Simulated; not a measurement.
# Ni4Sr2O8, PBEsol: a self-consistent calculation at fixed positions

Program: an electronic-structure code (development build), plane waves with its own PAW datasets. The cell is a known structure type with other elements put in, at an estimated volume. It was generated, and needn't be a real material.

## Input

Lengths are in Å, energies in eV and positions fractional. Keys for the starting density, mixing and convergence are left out.

```yaml
crystal:
  lattice:
    - [0.0, 5.93282273, 0.0]
    - [5.93282273, 0.0, 0.0]
    - [2.96641187, 2.96641187, -4.87999526]
  atoms:
    - { symbol: Ni, position: [0.5, 0.5, 0.0] }
    - { symbol: Ni, position: [0.0, 0.5, 0.5] }
    - { symbol: Ni, position: [0.0, 0.5, 0.0] }
    - { symbol: Ni, position: [0.0, 0.0, 0.5] }
    - { symbol: Sr, position: [0.375, 0.125, 0.75] }
    - { symbol: Sr, position: [0.625, 0.875, 0.25] }
    - { symbol: O, position: [0.3464, 0.4608, 0.3534] }
    - { symbol: O, position: [0.9608, 0.3002, 0.8534] }
    - { symbol: O, position: [0.8002, 0.1858, 0.3534] }
    - { symbol: O, position: [0.6858, 0.8464, 0.8534] }
    - { symbol: O, position: [0.6536, 0.5392, 0.6466] }
    - { symbol: O, position: [0.0392, 0.6998, 0.1466] }
    - { symbol: O, position: [0.1998, 0.8142, 0.6466] }
    - { symbol: O, position: [0.3142, 0.1536, 0.1466] }
kpoints:
  mp_grid: { grid: [4, 4, 4], shift: [0.0, 0.0, 0.0] }
magnetization:
  spin_polarized: false
scf:
  occupations: { method: methfessel_paxton, width: 0.0521 }
  lower_state_search: "off"
hamiltonian:
  pseudopotentials: { kind: paw }
  xc: pbesol
basis:
  ecutwfc: 420
```

## Result

- Free energy: -34689.8688 eV per cell, -2477.8478 eV per atom (its zero depends on the PAW datasets)
- Energy extrapolated to zero smearing: -34689.8685 eV per cell
- Valence electrons: 140
- k-points at the start of the run: 14
- Spin: not polarised

Electrons near each atom are the smooth valence density's integral over a sphere (radii in Å: Ni 1.38, Sr 1.40, O 0.95). The spheres may overlap, only waves up to 11 Å⁻¹ are summed, and the values aren't ionic charges.

| Atom | Electrons |
|---|---|
| Ni 1 | 18.17 |
| Ni 2 | 18.17 |
| Ni 3 | 18.17 |
| Ni 4 | 18.17 |
| Sr 5 | 8.11 |
| Sr 6 | 8.11 |
| O 7 | 5.57 |
| O 8 | 5.57 |
| O 9 | 5.57 |
| O 10 | 5.57 |
| O 11 | 5.57 |
| O 12 | 5.57 |
| O 13 | 5.57 |
| O 14 | 5.57 |

Long-wave Fourier components of the smooth valence density, as its integral over the cell times exp(-iG·r), in electrons:

| h k l | d, Å | Re | Im |
|---|---|---|---|
| 0 1 0 | 5.070 | -25.1 | 0.00 |
| 0 1 1 | 5.070 | -25.1 | 0.00 |
| 1 0 0 | 5.070 | 25.1 | 0.00 |
| 1 0 1 | 5.070 | -25.1 | 0.00 |
| 1 1 0 | 3.181 | -7.27 | 0.00 |
| 1 -1 1 | 3.181 | 7.27 | 0.00 |
| 1 -1 -1 | 3.181 | -7.27 | 0.00 |
| 1 1 2 | 3.181 | 7.27 | 0.00 |
| 0 2 1 | 2.966 | -10.3 | 0.00 |
| 2 0 1 | 2.966 | 10.3 | 0.00 |
| 0 1 2 | 2.853 | -21.0 | 0.00 |
| 0 1 -1 | 2.853 | -21.0 | 0.00 |
| 1 0 2 | 2.853 | 21.0 | 0.00 |
| 1 0 -1 | 2.853 | -21.0 | 0.00 |

This state isn't known to be the ground state.
